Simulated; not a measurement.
# Sr2MoMgO6, PBE: a self-consistent calculation at fixed positions

Program: an electronic-structure code (development build), plane waves with its own PAW datasets. The cell is strained, with displaced atoms. It was generated, and needn't be a real material.

## Input

Lengths are in Å, energies in eV and positions fractional. Keys for the starting density, mixing and convergence are left out.

```yaml
crystal:
  lattice:
    - [-0.011191, 5.564954, 0.009204]
    - [5.665264, -0.011569, 0.003273]
    - [2.822761, 2.769509, -4.057206]
  atoms:
    - { symbol: Sr, position: [0.244214, 0.75215, 0.506855] }
    - { symbol: Sr, position: [0.746134, 0.234614, 0.514278] }
    - { symbol: Mo, position: [0.021762, 0.000551, 0.967456] }
    - { symbol: Mg, position: [0.474389, 0.486394, 0.006398] }
    - { symbol: O, position: [0.258567, 0.26247, 0.499598] }
    - { symbol: O, position: [0.757734, 0.831083, 0.491063] }
    - { symbol: O, position: [0.249808, 0.251618, 0.974397] }
    - { symbol: O, position: [0.802768, 0.706835, 0.005836] }
    - { symbol: O, position: [0.309426, 0.773903, 0.025741] }
    - { symbol: O, position: [0.692329, 0.161298, 0.030886] }
kpoints:
  mp_grid: { grid: [4, 4, 5], shift: [0.5, 0.5, 0.5] }
magnetization:
  spin_polarized: false
scf:
  occupations: { method: cold, width: 0.1036 }
  lower_state_search: "off"
hamiltonian:
  pseudopotentials: { kind: paw }
  xc: pbe
basis:
  ecutwfc: 420
```

## Result

- Free energy: -17382.6823 eV per cell, -1738.2682 eV per atom (its zero depends on the PAW datasets)
- Energy extrapolated to zero smearing: -17382.6823 eV per cell
- Valence electrons: 80
- k-points at the start of the run: 40
- Spin: not polarised

Electrons near each atom are the smooth valence density's integral over a sphere (radii in Å: Sr 1.40, Mo 1.40, Mg 1.40, O 0.95). The spheres may overlap, only waves up to 11 Å⁻¹ are summed, and the values aren't ionic charges.

| Atom | Electrons |
|---|---|
| Sr 1 | 8.08 |
| Sr 2 | 8.10 |
| Mo 3 | 13.23 |
| Mg 4 | 9.91 |
| O 5 | 5.72 |
| O 6 | 5.64 |
| O 7 | 5.73 |
| O 8 | 5.68 |
| O 9 | 5.68 |
| O 10 | 5.67 |

Long-wave Fourier components of the smooth valence density, as its integral over the cell times exp(-iG·r), in electrons:

| h k l | d, Å | Re | Im |
|---|---|---|---|
| 0 1 0 | 4.651 | 7.28 | -0.73 |
| 0 1 1 | 4.644 | 2.55 | 2.13 |
| 1 0 0 | 4.599 | -0.11 | -2.93 |
| 1 0 1 | 4.584 | 1.04 | -0.06 |
| 0 0 1 | 4.063 | 15.1 | 0.95 |
| 1 -1 0 | 3.978 | 14.1 | 1.25 |
| 1 1 1 | 3.962 | 12.2 | -1.17 |
| 1 -1 -1 | 2.845 | 13.1 | -5.61 |
| 1 1 0 | 2.842 | 12.1 | 5.84 |
| 1 -1 1 | 2.841 | 14.1 | -0.71 |
| 0 2 1 | 2.833 | 14.6 | -6.10 |
| 1 1 2 | 2.832 | 12.2 | 3.13 |
| 2 0 1 | 2.782 | 16.7 | 4.09 |
| 0 1 -1 | 2.446 | -2.21 | -0.64 |

This state isn't known to be the ground state.
